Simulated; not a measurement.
# Zn2Ge2Li4, a composed functional: a self-consistent calculation at fixed positions

Program: an electronic-structure code (development build), plane waves with its own PAW datasets. The cell is strained, with displaced atoms. It was generated, and needn't be a real material.

## Input

Lengths are in Å, energies in eV and positions fractional. Keys for the starting density, mixing and convergence are left out.

```yaml
crystal:
  lattice:
    - [-2.86782, 6.268802, 3.006038]
    - [3.09007, 0.091248, 3.045793]
    - [3.128668, 3.2385, 0.05265]
  atoms:
    - { symbol: Zn, position: [0.376984, 0.125255, 0.772165] }
    - { symbol: Zn, position: [0.848225, 0.662027, 0.732417] }
    - { symbol: Ge, position: [0.228174, 0.71952, 0.557872] }
    - { symbol: Ge, position: [0.749866, 0.226627, 0.519214] }
    - { symbol: Li, position: [0.961475, 0.934203, 0.124635] }
    - { symbol: Li, position: [0.499228, 0.473662, 0.990741] }
    - { symbol: Li, position: [0.099522, 0.354962, 0.298157] }
    - { symbol: Li, position: [0.596177, 0.884516, 0.19123] }
kpoints:
  mp_grid: { grid: [3, 5, 5], shift: [0.5, 0.0, 0.0] }
magnetization:
  spin_polarized: false
scf:
  occupations: { method: fermi_dirac, width: 0.0404 }
  lower_state_search: "off"
hamiltonian:
  pseudopotentials: { kind: paw }
  xc:
    exchange: { pbe: { weight: 1.0, kappa: 1.103, mu: 0.2235 } }
    correlation: pbe
basis:
  ecutwfc: 420
```

## Result

- Free energy: -16069.9189 eV per cell, -2008.7399 eV per atom (its zero depends on the PAW datasets)
- Energy extrapolated to zero smearing: -16069.9165 eV per cell
- Valence electrons: 64
- k-points at the start of the run: 38
- Spin: not polarised

Electrons near each atom are the smooth valence density's integral over a sphere (radii in Å: Zn 1.40, Ge 1.40, Li 1.40). The spheres may overlap, only waves up to 11 Å⁻¹ are summed, and the values aren't ionic charges.

| Atom | Electrons |
|---|---|
| Zn 1 | 11.27 |
| Zn 2 | 11.42 |
| Ge 3 | 12.94 |
| Ge 4 | 13.11 |
| Li 5 | 2.89 |
| Li 6 | 2.83 |
| Li 7 | 2.91 |
| Li 8 | 2.95 |

Long-wave Fourier components of the smooth valence density, as the integral over the cell of the density times exp(-iG·r), in electrons:

| h k l | d, Å | Re | Im |
|---|---|---|---|
| 1 0 0 | 6.952 | 0.12 | 1.96 |
| 1 0 1 | 3.813 | -3.07 | -3.70 |
| 0 1 1 | 3.762 | -1.46 | -0.45 |
| 0 1 0 | 3.648 | 1.35 | 1.45 |
| 1 1 1 | 3.646 | -19.5 | -14.3 |
| 0 0 1 | 3.562 | -16.7 | 18.1 |
| 1 -1 0 | 3.509 | -14.2 | -12.1 |
| 2 0 0 | 3.476 | -18.3 | 12.0 |
| 2 0 1 | 3.161 | 3.93 | -6.23 |
| 1 -1 -1 | 3.050 | 2.23 | -0.50 |
| 1 1 0 | 3.009 | 1.57 | 5.93 |
| 2 1 1 | 2.873 | 2.41 | 1.62 |
| 2 -1 0 | 2.788 | 0.60 | 4.37 |
| 1 0 -1 | 2.771 | -5.47 | 0.81 |

This state isn't known to be the ground state.
